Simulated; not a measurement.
# Cl2N2Ti2, B3LYP5: a self-consistent calculation at fixed positions

Program: an electronic-structure code (development build), plane waves with its own PAW datasets. The cell is strained, with displaced atoms. It was generated, and needn't be a real material.

## Input

Lengths are in Å, energies in eV and positions fractional. Keys for the starting density, mixing and convergence are left out.

```yaml
crystal:
  lattice:
    - [3.837901, -0.074563, 0.035185]
    - [-0.061703, 3.192982, 0.087719]
    - [0.069735, 0.210089, 8.101509]
  atoms:
    - { symbol: Cl, position: [0.006637, 0.997433, 0.329894] }
    - { symbol: Cl, position: [0.494475, 0.500919, 0.67446] }
    - { symbol: "N", position: [0.000711, 0.994716, 0.94667] }
    - { symbol: "N", position: [0.507756, 0.493011, 0.044988] }
    - { symbol: Ti, position: [0.008877, 0.49013, 0.098642], spin: 1.0 }
    - { symbol: Ti, position: [0.511489, 0.024451, 0.903051], spin: 1.0 }
kpoints:
  mp_grid: { grid: [3, 3, 1], shift: [0, 0, 0] }
magnetization:
  spin_polarized: true
scf:
  occupations: { method: fermi_dirac }
hamiltonian:
  pseudopotentials: { kind: paw }
  xc: b3lyp5
basis:
  ecutwfc: 420
```

## Result

The hybrid ran on the mesh above. Its free energy and density were then corrected to a 5×6×3 mesh, by adding the change that a BLYP run showed between the two meshes.

- Free energy: -7950.9154 eV per cell, -1325.1526 eV per atom (its zero depends on the PAW datasets)
- Valence electrons: 48
- k-points at the start of the run: 5
- Spin: collinear, with every site's spin moment under 0.01 μB

Electrons near each atom are the smooth valence density's integral over a sphere (radii in Å: Cl 1.28, N 1.02, Ti 1.40). The spheres may overlap, only waves up to 11 Å⁻¹ are summed, and the values aren't ionic charges.

| Atom | Electrons |
|---|---|
| Cl 1 | 6.26 |
| Cl 2 | 6.28 |
| N 3 | 5.12 |
| N 4 | 5.15 |
| Ti 5 | 11.61 |
| Ti 6 | 11.81 |

Long-wave Fourier components of the smooth valence density, as its integral over the cell times exp(-iG·r), in electrons:

| h k l | d, Å | Re | Im |
|---|---|---|---|
| 0 0 1 | 8.091 | 20.9 | 0.24 |
| 0 0 2 | 4.046 | 7.24 | 0.45 |
| 1 0 0 | 3.835 | -0.01 | -0.04 |
| 1 0 1 | 3.492 | -0.76 | -13.8 |
| 1 0 -1 | 3.440 | 0.34 | 14.4 |
| 0 1 0 | 3.188 | -0.07 | -1.62 |
| 0 1 1 | 3.022 | 0.17 | 2.65 |
| 0 1 -1 | 2.913 | -0.45 | -5.33 |
| 1 0 2 | 2.811 | -0.90 | -3.45 |
| 1 0 -2 | 2.757 | 0.49 | 4.12 |
| 0 0 3 | 2.697 | 6.36 | 0.12 |
| 0 1 2 | 2.572 | 0.41 | 19.2 |
| 1 -1 0 | 2.501 | -1.09 | -0.22 |
| 0 1 -2 | 2.441 | -0.32 | -19.0 |

This state isn't known to be the ground state. A hybrid can settle in a wrong state on a partly filled d or f shell, so these values are doubtful.
